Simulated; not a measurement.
# SrZrO3, HSE06: a self-consistent calculation at fixed positions

Program: an electronic-structure code (development build), plane waves with its own PAW datasets. The cell is a known structure type with other elements put in, at an estimated volume. It was generated, and needn't be a real material.

## Input

Lengths are in Å, energies in eV and positions fractional. Keys for the starting density, mixing and convergence are left out.

```yaml
crystal:
  lattice:
    - [3.886533, 0.0, 0.0]
    - [0.0, 3.886533, 0.0]
    - [0.0, 0.0, 3.886533]
  atoms:
    - { symbol: Sr, position: [0.5, 0.5, 0.5] }
    - { symbol: Zr, position: [0.0, 0.0, 0.0] }
    - { symbol: O, position: [0.5, 0.0, 0.0] }
    - { symbol: O, position: [0.0, 0.5, 0.0] }
    - { symbol: O, position: [0.0, 0.0, 0.5] }
kpoints:
  mp_grid: { grid: [3, 3, 3], shift: [0, 0, 0] }
magnetization:
  spin_polarized: false
scf:
  occupations: { method: fermi_dirac, width: 0.0444 }
hamiltonian:
  pseudopotentials: { kind: paw }
  xc: hse06
basis:
  ecutwfc: 420
```

## Result

The hybrid ran on the mesh above. Its free energy and density were then corrected to a 5×5×5 mesh, by adding the change that a PBE run showed between the two meshes.

- Free energy: -9442.2073 eV per cell, -1888.4415 eV per atom (its zero depends on the PAW datasets)
- Valence electrons: 40
- k-points at the start of the run: 4
- Spin: not polarised

Electrons near each atom are the smooth valence density's integral over a sphere (radii in Å: Sr 1.40, Zr 1.40, O 0.95). The spheres may overlap, only waves up to 11 Å⁻¹ are summed, and the values aren't ionic charges.

| Atom | Electrons |
|---|---|
| Sr 1 | 8.07 |
| Zr 2 | 11.56 |
| O 3 | 5.93 |
| O 4 | 5.93 |
| O 5 | 5.93 |

Long-wave Fourier components of the smooth valence density, as its integral over the cell times exp(-iG·r), in electrons:

| h k l | d, Å | Re | Im |
|---|---|---|---|
| 0 0 1 | 3.886 | 6.74 | 0.00 |
| 0 1 0 | 3.886 | 6.74 | 0.00 |
| 1 0 0 | 3.886 | 6.74 | 0.00 |
| 0 1 1 | 2.748 | 5.16 | 0.00 |
| 0 1 -1 | 2.748 | 5.16 | 0.00 |
| 1 0 1 | 2.748 | 5.16 | 0.00 |
| 1 0 -1 | 2.748 | 5.16 | 0.00 |
| 1 1 0 | 2.748 | 5.16 | 0.00 |
| 1 -1 0 | 2.748 | 5.16 | 0.00 |
| 1 1 1 | 2.244 | -9.76 | 0.00 |
| 1 1 -1 | 2.244 | -9.76 | 0.00 |
| 1 -1 1 | 2.244 | -9.76 | 0.00 |
| 1 -1 -1 | 2.244 | -9.76 | 0.00 |
| 0 0 2 | 1.943 | 14.1 | 0.00 |

This state isn't known to be the ground state.
